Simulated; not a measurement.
# AgCuS2, a composed functional +U: a self-consistent calculation at fixed positions

Program: an electronic-structure code (development build), plane waves with its own PAW datasets. The cell is a known structure type with other elements put in, at an estimated volume. It was generated, and needn't be a real material.

## Input

Lengths are in Å, energies in eV and positions fractional. Keys for the starting density, mixing and convergence are left out.

```yaml
crystal:
  lattice:
    - [1.73311934, 3.00184762, 0.0]
    - [-1.73311934, 3.00184762, 0.0]
    - [-1.73311934, 1.00061257, 6.76144101]
  atoms:
    - { symbol: Ag, position: [0.1527, 0.6946, 0.4581] }
    - { symbol: Cu, position: [0.0, 0.0, 0.0] }
    - { symbol: S, position: [0.2703, 0.4594, 0.8109] }
    - { symbol: S, position: [0.7324, 0.5352, 0.1972] }
kpoints:
  mp_grid: { grid: [6, 6, 3], shift: [0.0, 0.0, 0.5] }
magnetization:
  spin_polarized: false
scf:
  occupations: { method: gaussian, width: 0.1673 }
  lower_state_search: "off"
hamiltonian:
  pseudopotentials: { kind: paw }
  xc: { exchange: { pbe: 0.84, rpbe: 0.16 }, correlation: pbe }
  hubbard:
    projectors: all-electron-ortho-atomic
    sites: [{ species: Cu, l: d, u_eff: 4.73 }]
basis:
  ecutwfc: 420
```

## Result

- Free energy: -16021.9345 eV per cell, -4005.4836 eV per atom (its zero depends on the PAW datasets)
- Energy extrapolated to zero smearing: -16021.9108 eV per cell
- Valence electrons: 50
- k-points at the start of the run: 34
- Spin: not polarised

Electrons near each atom are the smooth valence density's integral over a sphere (radii in Å: Ag 1.40, Cu 1.40, S 1.32). The spheres may overlap, only waves up to 11 Å⁻¹ are summed, and the values aren't ionic charges.

| Atom | Electrons |
|---|---|
| Ag 1 | 18.00 |
| Cu 2 | 18.75 |
| S 3 | 5.30 |
| S 4 | 5.31 |

Eigenvalues of the Hubbard occupation matrices (for one spin):

- Cu 2 3d: 0.92 0.92 0.99 0.99 0.99

Long-wave Fourier components of the smooth valence density, as its integral over the cell times exp(-iG·r), in electrons:

| h k l | d, Å | Re | Im |
|---|---|---|---|
| 0 0 1 | 6.761 | 4.69 | -4.57 |
| 0 0 2 | 3.381 | 22.4 | 7.08 |
| 0 1 1 | 2.970 | 21.1 | -10.2 |
| 1 0 0 | 2.970 | 21.1 | -10.2 |
| 1 1 0 | 2.970 | 21.1 | 10.2 |
| 0 1 0 | 2.878 | 5.46 | 11.4 |
| 1 0 -1 | 2.878 | 5.45 | 11.4 |
| 1 1 1 | 2.878 | 5.45 | -11.4 |
| 0 1 2 | 2.583 | 8.29 | 7.06 |
| 1 0 1 | 2.583 | 8.29 | 7.06 |
| 1 1 -1 | 2.583 | 8.29 | -7.06 |
| 0 1 -1 | 2.413 | 12.1 | -10.5 |
| 1 0 -2 | 2.413 | 12.1 | -10.5 |
| 1 1 2 | 2.413 | 12.1 | 10.5 |

This state isn't known to be the ground state.
